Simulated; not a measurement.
# Sc3OsCl4, PBE with spin-orbit coupling: a self-consistent calculation at fixed positions

Program: an electronic-structure code (development build), plane waves with its own PAW datasets. The cell is a known structure type with other elements put in, then strained and with its atoms displaced. It was generated, and needn't be a real material.

## Input

Lengths are in Å, energies in eV and positions fractional. Keys for the starting density, mixing and convergence are left out.

```yaml
crystal:
  lattice:
    - [-0.012387, 5.316238, 0.001665]
    - [4.002752, -0.0092, 0.117899]
    - [1.776242, 2.651222, -7.516642]
  atoms:
    - { symbol: Sc, position: [0.511143, 0.023899, 0.989058] }
    - { symbol: Sc, position: [0.165705, 0.163495, 0.642581] }
    - { symbol: Sc, position: [0.799009, 0.813048, 0.39054] }
    - { symbol: Os, position: [0.996841, 0.514376, 0.011571] }
    - { symbol: Cl, position: [0.535827, 0.372124, 0.256712] }
    - { symbol: Cl, position: [0.209542, 0.382488, 0.265011] }
    - { symbol: Cl, position: [0.472706, 0.61672, 0.749987] }
    - { symbol: Cl, position: [0.803435, 0.637502, 0.752778] }
kpoints:
  mp_grid: { grid: [4, 5, 3], shift: [0.5, 0.0, 0.5] }
magnetization:
  noncollinear: true
  spin_orbit: true
scf:
  occupations: { method: fermi_dirac }
hamiltonian:
  pseudopotentials: { kind: paw_fr }
  xc: pbe
basis:
  ecutwfc: 420
```

## Result

- Free energy: -22128.5883 eV per cell, -2766.0735 eV per atom (its zero depends on the PAW datasets)
- Energy extrapolated to zero smearing: -22128.4707 eV per cell
- Valence electrons: 77
- k-points at the start of the run: 30
- Spin: spinor wavefunctions, with every site's spin moment under 0.01 μB

Electrons near each atom are the smooth valence density's integral over a sphere (radii in Å: Sc 1.40, Os 1.40, Cl 1.28). The spheres may overlap, only waves up to 11 Å⁻¹ are summed, and the values aren't ionic charges.

| Atom | Electrons |
|---|---|
| Sc 1 | 9.41 |
| Sc 2 | 9.40 |
| Sc 3 | 9.37 |
| Os 4 | 14.56 |
| Cl 5 | 7.00 |
| Cl 6 | 6.98 |
| Cl 7 | 6.90 |
| Cl 8 | 6.95 |

Long-wave Fourier components of the smooth valence density, as its integral over the cell times exp(-iG·r), in electrons:

| h k l | d, Å | Re | Im |
|---|---|---|---|
| 0 0 1 | 7.567 | 9.87 | 1.10 |
| 1 0 0 | 5.017 | 4.08 | 1.81 |
| 1 0 1 | 5.014 | 2.75 | 0.24 |
| 0 1 0 | 3.922 | -9.71 | 0.56 |
| 0 1 1 | 3.811 | -10.9 | 1.73 |
| 0 0 2 | 3.783 | 0.75 | 0.81 |
| 1 0 -1 | 3.661 | -3.10 | -0.78 |
| 1 0 2 | 3.658 | -3.31 | -0.86 |
| 0 1 -1 | 3.226 | -4.84 | -3.28 |
| 1 -1 0 | 3.202 | 4.74 | -1.28 |
| 1 1 1 | 3.188 | 4.39 | 2.86 |
| 0 1 2 | 3.048 | -3.47 | 2.65 |
| 1 -1 1 | 2.999 | -23.3 | -0.45 |
| 1 1 0 | 2.989 | -23.0 | 1.25 |

This state isn't known to be the ground state.
